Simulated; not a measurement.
# LaFe3Si2, PBE: a self-consistent calculation at fixed positions

Program: an electronic-structure code (development build), plane waves with its own PAW datasets. The cell is a known structure type with other elements put in, then strained and with its atoms displaced. It was generated, and needn't be a real material.

## Input

Lengths are in Å, energies in eV and positions fractional. Keys for the starting density, mixing and convergence are left out.

```yaml
crystal:
  lattice:
    - [2.81597, 4.880073, 0.009216]
    - [-2.798112, 4.869763, 0.005032]
    - [0.002483, 0.004881, 3.31373]
  atoms:
    - { symbol: La, position: [0.990063, 0.012729, 0.03204] }
    - { symbol: Fe, position: [0.490957, 0.497513, 0.501397] }
    - { symbol: Fe, position: [0.513399, 0.000998, 0.478968] }
    - { symbol: Fe, position: [0.018219, 0.481237, 0.510906] }
    - { symbol: Si, position: [0.322289, 0.342145, 0.0065] }
    - { symbol: Si, position: [0.681045, 0.645107, 0.024796] }
kpoints:
  mp_grid: { grid: [4, 4, 5], shift: [0.0, 0.5, 0.0] }
magnetization:
  spin_polarized: false
scf:
  occupations: { method: fermi_dirac, width: 0.0407 }
  lower_state_search: "off"
hamiltonian:
  pseudopotentials: { kind: paw }
  xc: pbe
basis:
  ecutwfc: 420
```

## Result

- Free energy: -20964.8831 eV per cell, -3494.1472 eV per atom (its zero depends on the PAW datasets)
- Energy extrapolated to zero smearing: -20964.8517 eV per cell
- Valence electrons: 67
- k-points at the start of the run: 40
- Spin: not polarised

Electrons near each atom are the smooth valence density's integral over a sphere (radii in Å: La 1.40, Fe 1.40, Si 1.40). The spheres may overlap, only waves up to 11 Å⁻¹ are summed, and the values aren't ionic charges.

| Atom | Electrons |
|---|---|
| La 1 | 8.30 |
| Fe 2 | 16.09 |
| Fe 3 | 15.97 |
| Fe 4 | 16.19 |
| Si 5 | 4.10 |
| Si 6 | 3.86 |

Long-wave Fourier components of the smooth valence density, as its integral over the cell times exp(-iG·r), in electrons:

| h k l | d, Å | Re | Im |
|---|---|---|---|
| 1 1 0 | 4.875 | -9.15 | 2.04 |
| 1 0 0 | 4.873 | -8.90 | -0.75 |
| 0 1 0 | 4.857 | -9.56 | -2.67 |
| 0 0 1 | 3.314 | -28.8 | -1.94 |
| 2 1 0 | 2.817 | -5.86 | -1.88 |
| 1 2 0 | 2.808 | -5.87 | 1.19 |
| 1 -1 0 | 2.807 | -5.60 | 4.28 |
| 1 1 1 | 2.744 | 13.3 | -1.60 |
| 1 0 1 | 2.744 | 13.8 | 2.67 |
| 0 1 1 | 2.738 | 13.3 | -1.64 |
| 0 1 -1 | 2.737 | 13.1 | 4.06 |
| 1 1 -1 | 2.737 | 13.2 | -2.00 |
| 1 0 -1 | 2.737 | 13.0 | -0.35 |
| 2 2 0 | 2.437 | 31.6 | -0.41 |

This state isn't known to be the ground state.
